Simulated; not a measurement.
# K2Al2Tl2O8, r2SCAN: a self-consistent calculation at fixed positions

Program: an electronic-structure code (development build), plane waves with its own PAW datasets. The cell is a known structure type with other elements put in, at an estimated volume. It was generated, and needn't be a real material.

## Input

Lengths are in Å, energies in eV and positions fractional. Keys for the starting density, mixing and convergence are left out.

```yaml
crystal:
  lattice:
    - [2.724805, 4.719498, 0.0]
    - [-2.724805, 4.719498, 0.0]
    - [0.0, 0.0, 9.199982]
  atoms:
    - { symbol: K, position: [0.0, 0.0, 0.25] }
    - { symbol: K, position: [0.0, 0.0, 0.75] }
    - { symbol: Al, position: [0.33333, 0.33334, 0.0594] }
    - { symbol: Al, position: [0.66667, 0.66666, 0.5594] }
    - { symbol: Tl, position: [0.33333, 0.33334, 0.4416] }
    - { symbol: Tl, position: [0.66667, 0.66666, 0.9416] }
    - { symbol: O, position: [0.616, 0.395, 0.0] }
    - { symbol: O, position: [0.989, 0.616, 0.0] }
    - { symbol: O, position: [0.395, 0.989, 0.0] }
    - { symbol: O, position: [0.011, 0.605, 0.5] }
    - { symbol: O, position: [0.605, 0.384, 0.5] }
    - { symbol: O, position: [0.384, 0.011, 0.5] }
    - { symbol: O, position: [0.33333, 0.33334, 0.26] }
    - { symbol: O, position: [0.66667, 0.66666, 0.76] }
kpoints:
  mp_grid: { grid: [4, 4, 2], shift: [0.0, 0.0, 0.5] }
magnetization:
  spin_polarized: false
scf:
  occupations: { method: fermi_dirac }
  lower_state_search: "off"
hamiltonian:
  pseudopotentials: { kind: paw }
  xc: r2scan
basis:
  ecutwfc: 500
```

## Result

- Free energy: -31612.8589 eV per cell, -2258.0613 eV per atom (its zero depends on the PAW datasets)
- Energy extrapolated to zero smearing: -31612.6811 eV per cell
- Valence electrons: 98
- k-points at the start of the run: 5
- Spin: not polarised

Electrons near each atom are the smooth valence density's integral over a sphere (radii in Å: K 1.40, Al 1.40, Tl 1.40, O 0.95). The spheres may overlap, only waves up to 11 Å⁻¹ are summed, and the values aren't ionic charges.

| Atom | Electrons |
|---|---|
| K 1 | 7.79 |
| K 2 | 7.79 |
| Al 3 | 3.65 |
| Al 4 | 3.65 |
| Tl 5 | 14.29 |
| Tl 6 | 14.29 |
| O 7 | 5.95 |
| O 8 | 5.95 |
| O 9 | 5.95 |
| O 10 | 5.95 |
| O 11 | 5.95 |
| O 12 | 5.95 |
| O 13 | 6.01 |
| O 14 | 6.01 |

Long-wave Fourier components of the smooth valence density, as its integral over the cell times exp(-iG·r), in electrons:

| h k l | d, Å | Re | Im |
|---|---|---|---|
| 0 1 0 | 4.720 | -8.75 | 0.00 |
| 1 0 0 | 4.720 | -8.75 | 0.00 |
| 1 1 0 | 4.720 | -8.75 | 0.00 |
| 0 0 2 | 4.600 | 24.7 | 12.1 |
| 0 1 1 | 4.199 | -15.5 | 14.5 |
| 0 1 -1 | 4.199 | 15.5 | 14.5 |
| 1 0 1 | 4.199 | -15.5 | 14.5 |
| 1 0 -1 | 4.199 | 15.5 | 14.5 |
| 1 1 1 | 4.199 | 15.5 | -14.5 |
| 1 1 -1 | 4.199 | -15.5 | -14.5 |
| 0 1 2 | 3.294 | -17.2 | -5.16 |
| 0 1 -2 | 3.294 | -17.2 | 5.16 |
| 1 0 2 | 3.294 | -17.2 | -5.16 |
| 1 0 -2 | 3.294 | -17.2 | 5.16 |

This state isn't known to be the ground state.
